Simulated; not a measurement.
# Ga3Nb, PBE: a self-consistent calculation at fixed positions

Program: an electronic-structure code (development build), plane waves with its own PAW datasets. The cell matches entry 1522506 of the Crystallography Open Database, at 1.040 times its volume per atom.

## Input

Lengths are in Å, energies in eV and positions fractional. Keys for the starting density, mixing and convergence are left out.

```yaml
crystal:
  lattice:
    - [0.0, 3.839606, 0.0]
    - [3.839606, 0.0, 0.0]
    - [1.919803, 1.919803, -4.427197]
  atoms:
    - { symbol: Ga, position: [0.5, 0.5, 0.0] }
    - { symbol: Nb, position: [0.0, 0.0, 0.0] }
    - { symbol: Ga, position: [0.75, 0.25, 0.5] }
    - { symbol: Ga, position: [0.25, 0.75, 0.5] }
kpoints:
  mp_grid: { grid: [5, 5, 4], shift: [0.5, 0.5, 0.0] }
magnetization:
  spin_polarized: false
scf:
  occupations: { method: fermi_dirac }
  lower_state_search: "off"
hamiltonian:
  pseudopotentials: { kind: paw }
  xc: pbe
basis:
  ecutwfc: 420
```

## Result

- Free energy: -15902.5853 eV per cell, -3975.6463 eV per atom (its zero depends on the PAW datasets)
- Energy extrapolated to zero smearing: -15902.5762 eV per cell
- Valence electrons: 52
- k-points at the start of the run: 33
- Spin: not polarised

Electrons near each atom are the smooth valence density's integral over a sphere (radii in Å: Ga 1.40, Nb 1.40). The spheres may overlap, only waves up to 11 Å⁻¹ are summed, and the values aren't ionic charges.

| Atom | Electrons |
|---|---|
| Ga 1 | 12.21 |
| Nb 2 | 11.39 |
| Ga 3 | 12.16 |
| Ga 4 | 12.16 |

Long-wave Fourier components of the smooth valence density, as its integral over the cell times exp(-iG·r), in electrons:

| h k l | d, Å | Re | Im |
|---|---|---|---|
| 0 0 1 | 4.427 | -1.35 | 0.00 |
| 0 1 0 | 3.523 | -1.84 | 0.00 |
| 0 1 1 | 3.523 | -1.84 | 0.00 |
| 1 0 0 | 3.523 | -1.84 | 0.00 |
| 1 0 1 | 3.523 | -1.84 | 0.00 |
| 1 1 1 | 2.715 | -2.57 | 0.00 |
| 1 -1 0 | 2.715 | -2.56 | 0.00 |
| 0 1 2 | 2.340 | -3.02 | 0.00 |
| 0 1 -1 | 2.340 | -3.02 | 0.00 |
| 1 0 2 | 2.340 | -3.02 | 0.00 |
| 1 0 -1 | 2.340 | -3.02 | 0.00 |
| 1 1 0 | 2.314 | 27.9 | 0.00 |
| 1 1 2 | 2.314 | 27.9 | 0.00 |
| 1 -1 1 | 2.314 | 27.9 | 0.00 |

This state isn't known to be the ground state.
